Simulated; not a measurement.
# Yb4Ge4Rh2CoBr2, PBE: a self-consistent calculation at fixed positions

Program: an electronic-structure code (development build), plane waves with its own PAW datasets. The cell is a stack of two films. It was generated, and needn't be a real material.

## Input

Lengths are in Å, energies in eV and positions fractional. Keys for the starting density, mixing and convergence are left out.

```yaml
crystal:
  lattice:
    - [7.876181, -0.011929, -0.028727]
    - [0.483134, 3.985449, -0.004609]
    - [-0.035241, -0.006828, 9.64777]
  atoms:
    - { symbol: Yb, position: [0.042191, 0.221126, 0.173974] }
    - { symbol: Yb, position: [0.255841, 0.602539, 0.497297] }
    - { symbol: Ge, position: [0.708541, 0.386876, 0.175264] }
    - { symbol: Ge, position: [0.590347, 0.424046, 0.502237] }
    - { symbol: Ge, position: [0.020569, 0.215703, 0.569511] }
    - { symbol: Ge, position: [0.269303, 0.59174, 0.112106] }
    - { symbol: Rh, position: [0.472818, 0.994697, 0.595786] }
    - { symbol: Rh, position: [0.81748, 0.82182, 0.075934] }
    - { symbol: Yb, position: [0.811654, 0.827309, 0.459659] }
    - { symbol: Yb, position: [0.483186, 0.982302, 0.21667] }
    - { symbol: Co, position: [0.209371, 0.489696, 0.776176] }
    - { symbol: Br, position: [0.44906, 0.991202, 0.85973] }
    - { symbol: Br, position: [0.967671, 0.475562, 0.941267] }
kpoints:
  mp_grid: { grid: [3, 5, 2], shift: [0.0, 0.5, 0.0] }
magnetization:
  spin_polarized: false
scf:
  occupations: { method: fermi_dirac }
  lower_state_search: "off"
hamiltonian:
  pseudopotentials: { kind: paw }
  xc: pbe
basis:
  ecutwfc: 420
```

## Result

- Free energy: -95856.4300 eV per cell, -7373.5715 eV per atom (its zero depends on the PAW datasets)
- Energy extrapolated to zero smearing: -95856.1142 eV per cell
- Valence electrons: 217
- k-points at the start of the run: 16
- Spin: not polarised

Electrons near each atom are the smooth valence density's integral over a sphere (radii in Å: Yb 1.40, Ge 1.40, Rh 1.40, Co 1.39, Br 1.40). The spheres may overlap, only waves up to 11 Å⁻¹ are summed, and the values aren't ionic charges.

| Atom | Electrons |
|---|---|
| Yb 1 | 22.41 |
| Yb 2 | 22.28 |
| Ge 3 | 13.36 |
| Ge 4 | 13.34 |
| Ge 5 | 12.90 |
| Ge 6 | 12.95 |
| Rh 7 | 16.42 |
| Rh 8 | 16.75 |
| Yb 9 | 22.23 |
| Yb 10 | 22.21 |
| Co 11 | 16.12 |
| Br 12 | 6.03 |
| Br 13 | 6.56 |

Long-wave Fourier components of the smooth valence density, as its integral over the cell times exp(-iG·r), in electrons:

| h k l | d, Å | Re | Im |
|---|---|---|---|
| 0 0 1 | 9.648 | -25.2 | -38.4 |
| 1 0 0 | 7.820 | -0.90 | -9.46 |
| 1 0 -1 | 6.096 | -9.61 | 1.63 |
| 1 0 1 | 6.054 | 39.1 | 1.59 |
| 0 0 2 | 4.824 | 23.9 | -56.8 |
| 1 0 -2 | 4.119 | 13.7 | 19.0 |
| 1 0 2 | 4.093 | 7.13 | 17.1 |
| 0 1 0 | 3.986 | -4.86 | 5.06 |
| 2 0 0 | 3.910 | -4.16 | 4.30 |
| 1 1 0 | 3.736 | -24.1 | 13.9 |
| 0 1 -1 | 3.686 | 1.60 | 6.35 |
| 0 1 1 | 3.682 | -2.01 | -25.7 |
| 2 0 -1 | 3.633 | -1.27 | 7.37 |
| 2 0 1 | 3.615 | 5.32 | -5.03 |

This state isn't known to be the ground state.
